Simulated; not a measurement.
# La2Zn4, PBE: a self-consistent calculation at fixed positions

Program: an electronic-structure code (development build), plane waves with its own PAW datasets. The cell is a known structure type with other elements put in, then strained and with its atoms displaced. It was generated, and needn't be a real material.

## Input

Lengths are in Å, energies in eV and positions fractional. Keys for the starting density, mixing and convergence are left out.

```yaml
crystal:
  lattice:
    - [-2.271886, 3.739212, 3.858497]
    - [4.622739, 0.010867, 0.036909]
    - [2.289311, 3.723484, -3.832921]
  atoms:
    - { symbol: La, position: [0.786289, 0.556515, 0.693436] }
    - { symbol: La, position: [0.232239, 0.456678, 0.303154] }
    - { symbol: Zn, position: [0.212195, 0.128098, 0.899581] }
    - { symbol: Zn, position: [0.626899, 0.200177, 0.241485] }
    - { symbol: Zn, position: [0.784706, 0.852491, 0.079483] }
    - { symbol: Zn, position: [0.383591, 0.784748, 0.71497] }
kpoints:
  mp_grid: { grid: [4, 5, 4], shift: [0.0, 0.0, 0.0] }
magnetization:
  spin_polarized: false
scf:
  occupations: { method: fermi_dirac }
  lower_state_search: "off"
hamiltonian:
  pseudopotentials: { kind: paw }
  xc: pbe
basis:
  ecutwfc: 420
```

## Result

- Free energy: -25778.3598 eV per cell, -4296.3933 eV per atom (its zero depends on the PAW datasets)
- Energy extrapolated to zero smearing: -25778.2764 eV per cell
- Valence electrons: 70
- k-points at the start of the run: 42
- Spin: not polarised

Electrons near each atom are the smooth valence density's integral over a sphere (radii in Å: La 1.40, Zn 1.40). The spheres may overlap, only waves up to 11 Å⁻¹ are summed, and the values aren't ionic charges.

| Atom | Electrons |
|---|---|
| La 1 | 8.24 |
| La 2 | 8.24 |
| Zn 3 | 11.32 |
| Zn 4 | 11.29 |
| Zn 5 | 11.35 |
| Zn 6 | 11.26 |

Long-wave Fourier components of the smooth valence density, as its integral over the cell times exp(-iG·r), in electrons:

| h k l | d, Å | Re | Im |
|---|---|---|---|
| 1 0 0 | 5.386 | -7.95 | 0.40 |
| 0 0 1 | 5.350 | 11.0 | 0.89 |
| 0 1 0 | 3.995 | 6.33 | 1.50 |
| 1 -1 -1 | 3.939 | 9.21 | -3.28 |
| 0 1 1 | 3.938 | -0.02 | -1.17 |
| 1 -1 0 | 3.921 | 2.29 | 0.42 |
| 1 0 -1 | 3.864 | -8.15 | 1.71 |
| 1 0 1 | 3.731 | 16.7 | 3.01 |
| 1 1 0 | 2.782 | -5.05 | -0.26 |
| 0 1 -1 | 2.766 | 21.5 | -1.58 |
| 2 -1 -1 | 2.739 | -11.8 | 0.92 |
| 1 1 1 | 2.737 | 18.6 | 1.28 |
| 1 -1 -2 | 2.735 | 14.2 | -4.24 |
| 1 -1 1 | 2.717 | 14.6 | -0.21 |

This state isn't known to be the ground state.
